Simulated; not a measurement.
# Sn2Cd2S8Li4, a composed functional: a self-consistent calculation at fixed positions

Program: an electronic-structure code (development build), plane waves with its own PAW datasets. The cell is disordered. It was generated, and needn't be a real material.

## Input

Lengths are in Å, energies in eV and positions fractional. Keys for the starting density, mixing and convergence are left out.

```yaml
crystal:
  lattice:
    - [6.607278, -1.492274, -0.289935]
    - [1.085811, 6.234421, 1.585836]
    - [-0.448192, -0.0936, 8.593183]
  atoms:
    - { symbol: Sn, position: [0.771836, 0.103254, 0.122632] }
    - { symbol: Sn, position: [0.419109, 0.013378, 0.540644] }
    - { symbol: Cd, position: [0.743098, 0.347952, 0.392176] }
    - { symbol: Cd, position: [0.418098, 0.971572, 0.90953] }
    - { symbol: S, position: [0.046342, 0.786612, 0.303388] }
    - { symbol: S, position: [0.357358, 0.612098, 0.756436] }
    - { symbol: S, position: [0.240436, 0.427072, 0.518056] }
    - { symbol: S, position: [0.107824, 0.189617, 0.318097] }
    - { symbol: S, position: [0.725339, 0.764656, 0.732041] }
    - { symbol: S, position: [0.672521, 0.666308, 0.108191] }
    - { symbol: S, position: [0.994709, 0.113518, 0.659675] }
    - { symbol: S, position: [0.438189, 0.731834, 0.326324] }
    - { symbol: Li, position: [0.396155, 0.334325, 0.10457] }
    - { symbol: Li, position: [0.005851, 0.844368, 0.966972] }
    - { symbol: Li, position: [0.649439, 0.339955, 0.7283] }
    - { symbol: Li, position: [0.024754, 0.420733, 0.902233] }
kpoints:
  mp_grid: { grid: [3, 3, 2], shift: [0.5, 0.0, 0.0] }
magnetization:
  spin_polarized: false
scf:
  occupations: { method: fermi_dirac }
  lower_state_search: "off"
hamiltonian:
  pseudopotentials: { kind: paw }
  xc:
    exchange: { pbe: { weight: 1.0, kappa: 1.221, mu: 0.2037 } }
    correlation: pbe
basis:
  ecutwfc: 420
```

## Result

- Free energy: -36552.7675 eV per cell, -2284.5480 eV per atom (its zero depends on the PAW datasets)
- Energy extrapolated to zero smearing: -36552.6487 eV per cell
- Valence electrons: 128
- k-points at the start of the run: 10
- Spin: not polarised

Electrons near each atom are the smooth valence density's integral over a sphere (radii in Å: Sn 1.40, Cd 1.40, S 1.32, Li 1.40). The spheres may overlap, only waves up to 11 Å⁻¹ are summed, and the values aren't ionic charges.

| Atom | Electrons |
|---|---|
| Sn 1 | 12.07 |
| Sn 2 | 12.00 |
| Cd 3 | 18.56 |
| Cd 4 | 18.65 |
| S 5 | 5.00 |
| S 6 | 5.11 |
| S 7 | 5.00 |
| S 8 | 5.13 |
| S 9 | 5.06 |
| S 10 | 5.12 |
| S 11 | 5.03 |
| S 12 | 5.00 |
| Li 13 | 2.39 |
| Li 14 | 2.48 |
| Li 15 | 2.42 |
| Li 16 | 2.33 |

Long-wave Fourier components of the smooth valence density, as the integral over the cell of the density times exp(-iG·r), in electrons:

| h k l | d, Å | Re | Im |
|---|---|---|---|
| 0 0 1 | 8.360 | -6.44 | -6.47 |
| 1 0 0 | 6.747 | -20.9 | 9.58 |
| 0 1 0 | 6.354 | 21.5 | -10.8 |
| 0 1 1 | 5.697 | 4.04 | 23.5 |
| 1 0 -1 | 5.469 | -22.9 | 12.3 |
| 1 0 1 | 5.056 | 14.4 | -11.1 |
| 1 -1 0 | 4.719 | -26.8 | -1.85 |
| 0 1 -1 | 4.596 | 26.8 | 3.97 |
| 1 -1 -1 | 4.559 | 2.97 | 7.29 |
| 1 1 0 | 4.537 | 1.96 | -18.9 |
| 0 0 2 | 4.180 | 7.65 | 14.8 |
| 1 1 1 | 4.172 | -6.08 | -12.5 |
| 0 1 2 | 3.909 | 11.3 | -14.8 |
| 1 1 -1 | 3.826 | -12.3 | 26.2 |

This state isn't known to be the ground state.
